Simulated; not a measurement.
# Bi2IO4Lu, a composed functional: a self-consistent calculation at fixed positions

Program: an electronic-structure code (development build), plane waves with its own PAW datasets. The cell is strained, with displaced atoms. It was generated, and needn't be a real material.

## Input

Lengths are in Å, energies in eV and positions fractional. Keys for the starting density, mixing and convergence are left out.

```yaml
crystal:
  lattice:
    - [3.958398, 0.049017, -0.061689]
    - [0.049017, 3.931842, 0.109989]
    - [-0.152084, 0.271158, 10.088617]
  atoms:
    - { symbol: Bi, position: [0.452597, 0.513409, 0.737888] }
    - { symbol: Bi, position: [0.497658, 0.513991, 0.258932] }
    - { symbol: I, position: [0.96857, 0.022209, 0.495315] }
    - { symbol: O, position: [0.512265, 0.994338, 0.856419] }
    - { symbol: O, position: [0.007501, 0.525683, 0.874337] }
    - { symbol: O, position: [0.5086, 0.993684, 0.135669] }
    - { symbol: O, position: [0.956526, 0.481952, 0.141126] }
    - { symbol: Lu, position: [0.011674, 0.975928, 0.997195] }
kpoints:
  mp_grid: { grid: [5, 5, 2], shift: [0.5, 0.5, 0.5] }
magnetization:
  spin_polarized: false
scf:
  occupations: { method: fermi_dirac, width: 0.0938 }
  lower_state_search: "off"
hamiltonian:
  pseudopotentials: { kind: paw }
  xc: { exchange: { slater: 0.84, rpw86: 0.16 }, correlation: lyp }
basis:
  ecutwfc: 420
```

## Result

- Free energy: -48111.3895 eV per cell, -6013.9237 eV per atom (its zero depends on the PAW datasets)
- Energy extrapolated to zero smearing: -48111.3895 eV per cell
- Valence electrons: 96
- k-points at the start of the run: 25
- Spin: not polarised

Electrons near each atom are the smooth valence density's integral over a sphere (radii in Å: Bi 1.40, I 1.40, O 0.95, Lu 1.40). The spheres may overlap, only waves up to 11 Å⁻¹ are summed, and the values aren't ionic charges.

| Atom | Electrons |
|---|---|
| Bi 1 | 12.61 |
| Bi 2 | 12.67 |
| I 3 | 15.07 |
| O 4 | 5.58 |
| O 5 | 5.59 |
| O 6 | 5.58 |
| O 7 | 5.58 |
| Lu 8 | 22.85 |

Long-wave Fourier components of the smooth valence density, as its integral over the cell times exp(-iG·r), in electrons:

| h k l | d, Å | Re | Im |
|---|---|---|---|
| 0 0 1 | 10.073 | 21.3 | -0.29 |
| 0 0 2 | 5.037 | 9.34 | 1.12 |
| 1 0 0 | 3.956 | 12.2 | -0.24 |
| 0 1 0 | 3.926 | 12.0 | 3.54 |
| 0 1 1 | 3.729 | 7.14 | 5.41 |
| 1 0 -1 | 3.723 | 5.11 | -2.46 |
| 1 0 1 | 3.643 | 12.6 | -2.29 |
| 0 1 -1 | 3.592 | 9.28 | 4.27 |
| 0 0 3 | 3.358 | -5.44 | 0.62 |
| 0 1 2 | 3.183 | 42.4 | 1.22 |
| 1 0 -2 | 3.160 | 43.7 | 1.07 |
| 1 0 2 | 3.064 | 44.6 | 4.61 |
| 0 1 -2 | 3.017 | 43.0 | -1.43 |
| 1 1 0 | 2.824 | 23.7 | 2.39 |

This state isn't known to be the ground state.
